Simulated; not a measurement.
# CsCd4As3, PBEsol: a self-consistent calculation at fixed positions

Program: an electronic-structure code (development build), plane waves with its own PAW datasets. The cell matches entry 4326065 of the Crystallography Open Database, at 1.040 times its volume per atom.

## Input

Lengths are in Å, energies in eV and positions fractional. Keys for the starting density, mixing and convergence are left out.

```yaml
crystal:
  lattice:
    - [4.557885, 0.0, 0.0]
    - [0.0, 4.557885, 0.0]
    - [0.0, 0.0, 10.928185]
  atoms:
    - { symbol: Cs, position: [0.0, 0.0, 0.5] }
    - { symbol: Cd, position: [0.0, 0.5, 0.16323] }
    - { symbol: Cd, position: [0.5, 0.0, 0.16323] }
    - { symbol: Cd, position: [0.0, 0.5, 0.83677] }
    - { symbol: Cd, position: [0.5, 0.0, 0.83677] }
    - { symbol: As, position: [0.5, 0.5, 0.3015] }
    - { symbol: As, position: [0.5, 0.5, 0.6985] }
    - { symbol: As, position: [0.0, 0.0, 0.0] }
kpoints:
  mp_grid: { grid: [4, 4, 2], shift: [0.5, 0.5, 0.5] }
magnetization:
  spin_polarized: false
scf:
  occupations: { method: fermi_dirac, width: 0.086 }
  lower_state_search: "off"
hamiltonian:
  pseudopotentials: { kind: paw }
  xc: pbesol
basis:
  ecutwfc: 420
```

## Result

- Free energy: -52763.0625 eV per cell, -6595.3828 eV per atom (its zero depends on the PAW datasets)
- Energy extrapolated to zero smearing: -52763.0624 eV per cell
- Valence electrons: 134
- k-points at the start of the run: 3
- Spin: not polarised

Electrons near each atom are the smooth valence density's integral over a sphere (radii in Å: Cs 1.40, Cd 1.40, As 1.40). The spheres may overlap, only waves up to 11 Å⁻¹ are summed, and the values aren't ionic charges.

| Atom | Electrons |
|---|---|
| Cs 1 | 6.68 |
| Cd 2 | 18.71 |
| Cd 3 | 18.71 |
| Cd 4 | 18.71 |
| Cd 5 | 18.71 |
| As 6 | 13.96 |
| As 7 | 13.96 |
| As 8 | 13.98 |

Long-wave Fourier components of the smooth valence density, as its integral over the cell times exp(-iG·r), in electrons:

| h k l | d, Å | Re | Im |
|---|---|---|---|
| 0 0 1 | 10.928 | 37.1 | 0.00 |
| 0 0 2 | 5.464 | -33.9 | 0.00 |
| 0 1 0 | 4.558 | -7.23 | 0.00 |
| 1 0 0 | 4.558 | -7.23 | 0.00 |
| 0 1 1 | 4.207 | 14.8 | 0.00 |
| 0 1 -1 | 4.207 | 14.8 | 0.00 |
| 1 0 1 | 4.207 | 14.8 | 0.00 |
| 1 0 -1 | 4.207 | 14.8 | 0.00 |
| 0 0 3 | 3.643 | -34.2 | 0.00 |
| 0 1 2 | 3.500 | 32.6 | 0.00 |
| 0 1 -2 | 3.500 | 32.6 | 0.00 |
| 1 0 2 | 3.500 | 32.6 | 0.00 |
| 1 0 -2 | 3.500 | 32.6 | 0.00 |
| 1 1 0 | 3.223 | -21.2 | 0.00 |

This state isn't known to be the ground state.
